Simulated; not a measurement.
# Si2C4Ti6AgS2Cr, r2SCAN: a self-consistent calculation at fixed positions

Program: an electronic-structure code (development build), plane waves with its own PAW datasets. The cell is a stack of two films. It was generated, and needn't be a real material.

## Input

Lengths are in Å, energies in eV and positions fractional. Keys for the starting density, mixing and convergence are left out.

```yaml
crystal:
  lattice:
    - [3.266502, 0.009572, -0.016129]
    - [1.624959, -2.883723, -0.011561]
    - [-0.116917, 0.029272, 23.854122]
  atoms:
    - { symbol: Si, position: [0.180411, 0.924526, 0.610252] }
    - { symbol: Si, position: [0.088985, 0.921218, 0.279179] }
    - { symbol: C, position: [0.483823, 0.281619, 0.175303] }
    - { symbol: C, position: [0.821664, 0.552929, 0.492132] }
    - { symbol: C, position: [0.462325, 0.269815, 0.393957] }
    - { symbol: C, position: [0.835292, 0.543497, 0.077904] }
    - { symbol: Ti, position: [0.509105, 0.198976, 0.539347] }
    - { symbol: Ti, position: [0.78235, 0.566055, 0.219764] }
    - { symbol: Ti, position: [0.4653, 0.251796, 0.040644] }
    - { symbol: Ti, position: [0.837847, 0.512193, 0.356401] }
    - { symbol: Ti, position: [0.05865, 0.905661, 0.453866] }
    - { symbol: Ti, position: [0.128246, 0.916331, 0.135686] }
    - { symbol: Ag, position: [0.488067, 0.40051, 0.697421] }
    - { symbol: S, position: [0.459781, 0.354811, 0.827779] }
    - { symbol: S, position: [0.438432, 0.404951, 0.954466] }
    - { symbol: Cr, position: [0.162552, 0.067996, 0.887221] }
kpoints:
  mp_grid: { grid: [6, 6, 1], shift: [0.5, 0.0, 0.5] }
magnetization:
  spin_polarized: false
scf:
  occupations: { method: fermi_dirac }
  lower_state_search: "off"
hamiltonian:
  pseudopotentials: { kind: paw }
  xc: r2scan
basis:
  ecutwfc: 500
```

## Result

- Free energy: -30114.9335 eV per cell, -1882.1833 eV per atom (its zero depends on the PAW datasets)
- Energy extrapolated to zero smearing: -30114.7527 eV per cell
- Valence electrons: 141
- k-points at the start of the run: 18
- Spin: not polarised

Electrons near each atom are the smooth valence density's integral over a sphere (radii in Å: Si 1.40, C 1.06, Ti 1.40, Ag 1.40, S 1.32, Cr 1.40). The spheres may overlap, only waves up to 11 Å⁻¹ are summed, and the values aren't ionic charges.

| Atom | Electrons |
|---|---|
| Si 1 | 3.26 |
| Si 2 | 3.72 |
| C 3 | 4.01 |
| C 4 | 4.00 |
| C 5 | 3.90 |
| C 6 | 3.89 |
| Ti 7 | 11.31 |
| Ti 8 | 11.70 |
| Ti 9 | 11.53 |
| Ti 10 | 11.39 |
| Ti 11 | 11.50 |
| Ti 12 | 11.41 |
| Ag 13 | 17.91 |
| S 14 | 5.37 |
| S 15 | 5.61 |
| Cr 16 | 13.48 |

Long-wave Fourier components of the smooth valence density, as its integral over the cell times exp(-iG·r), in electrons:

| h k l | d, Å | Re | Im |
|---|---|---|---|
| 0 0 1 | 23.853 | -1.35 | -9.06 |
| 0 0 2 | 11.927 | 5.88 | -3.90 |
| 0 0 3 | 7.951 | -8.33 | -6.46 |
| 0 0 4 | 5.963 | -6.53 | 16.7 |
| 0 0 5 | 4.771 | -19.0 | -4.35 |
| 0 0 6 | 3.975 | 8.22 | -34.0 |
| 0 0 7 | 3.408 | 3.60 | 1.50 |
| 0 0 8 | 2.982 | -6.51 | 4.98 |
| 0 1 0 | 2.889 | -8.23 | -19.6 |
| 0 1 -1 | 2.868 | -9.59 | -6.00 |
| 0 1 1 | 2.867 | 20.6 | -2.35 |
| 1 0 0 | 2.850 | -10.4 | -3.93 |
| 1 1 0 | 2.836 | 13.0 | 5.60 |
| 1 0 -1 | 2.833 | -13.9 | 7.37 |

This state isn't known to be the ground state.
